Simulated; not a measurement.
# CeN, PBEsol with spin-orbit coupling: a self-consistent calculation at fixed positions

Program: an electronic-structure code (development build), plane waves with its own PAW datasets. The cell matches entry 9008612 of the Crystallography Open Database, at 0.971 times its volume per atom.

## Input

Lengths are in Å, energies in eV and positions fractional. Keys for the starting density, mixing and convergence are left out.

```yaml
crystal:
  lattice:
    - [0.0, 2.481164, 2.481164]
    - [2.481164, 0.0, 2.481164]
    - [2.481164, 2.481164, 0.0]
  atoms:
    - { symbol: Ce, position: [0.0, 0.0, 0.0], spin: 1, spin_axis: [0.70711, 0.70711, 0.0] }
    - { symbol: "N", position: [0.5, 0.5, 0.5] }
kpoints:
  mp_grid: { grid: [6, 6, 6], shift: [0.0, 0.0, 0.0] }
magnetization:
  noncollinear: true
  spin_orbit: true
scf:
  occupations: { method: fermi_dirac }
hamiltonian:
  pseudopotentials: { kind: paw_fr }
  xc: pbesol
basis:
  ecutwfc: 420
```

## Result

- Free energy: -6872.2812 eV per cell, -3436.1406 eV per atom (its zero depends on the PAW datasets)
- Energy extrapolated to zero smearing: -6872.2458 eV per cell
- Valence electrons: 17
- k-points at the start of the run: 46
- Spin: spinor wavefunctions, with every site's spin moment under 0.01 μB

Electrons near each atom are the smooth valence density's integral over a sphere (radii in Å: Ce 1.40, N 1.02). The spheres may overlap, only waves up to 11 Å⁻¹ are summed, and the values aren't ionic charges.

| Atom | Electrons |
|---|---|
| Ce 1 | 9.52 |
| N 2 | 4.82 |

Long-wave Fourier components of the smooth valence density, as its integral over the cell times exp(-iG·r), in electrons:

| h k l | d, Å | Re | Im |
|---|---|---|---|
| 0 1 0 | 2.865 | 0.87 | 0.00 |
| 1 0 0 | 2.865 | 0.87 | 0.00 |
| 1 1 1 | 2.865 | 0.87 | 0.00 |
| 0 0 1 | 2.865 | 0.87 | 0.00 |
| 0 1 1 | 2.481 | 5.92 | 0.00 |
| 1 0 1 | 2.481 | 5.92 | 0.00 |
| 1 1 0 | 2.481 | 5.92 | 0.00 |
| 1 1 2 | 1.754 | 2.13 | 0.00 |
| 1 2 1 | 1.754 | 2.13 | 0.00 |
| 1 -1 0 | 1.754 | 2.13 | 0.00 |
| 2 1 1 | 1.754 | 2.13 | 0.00 |
| 0 1 -1 | 1.754 | 2.13 | 0.00 |
| 1 0 -1 | 1.754 | 2.13 | 0.00 |
| 0 1 2 | 1.496 | -1.19 | 0.00 |

This state isn't known to be the ground state. An open f shell has many self-consistent states, and a run often ends in a higher one.
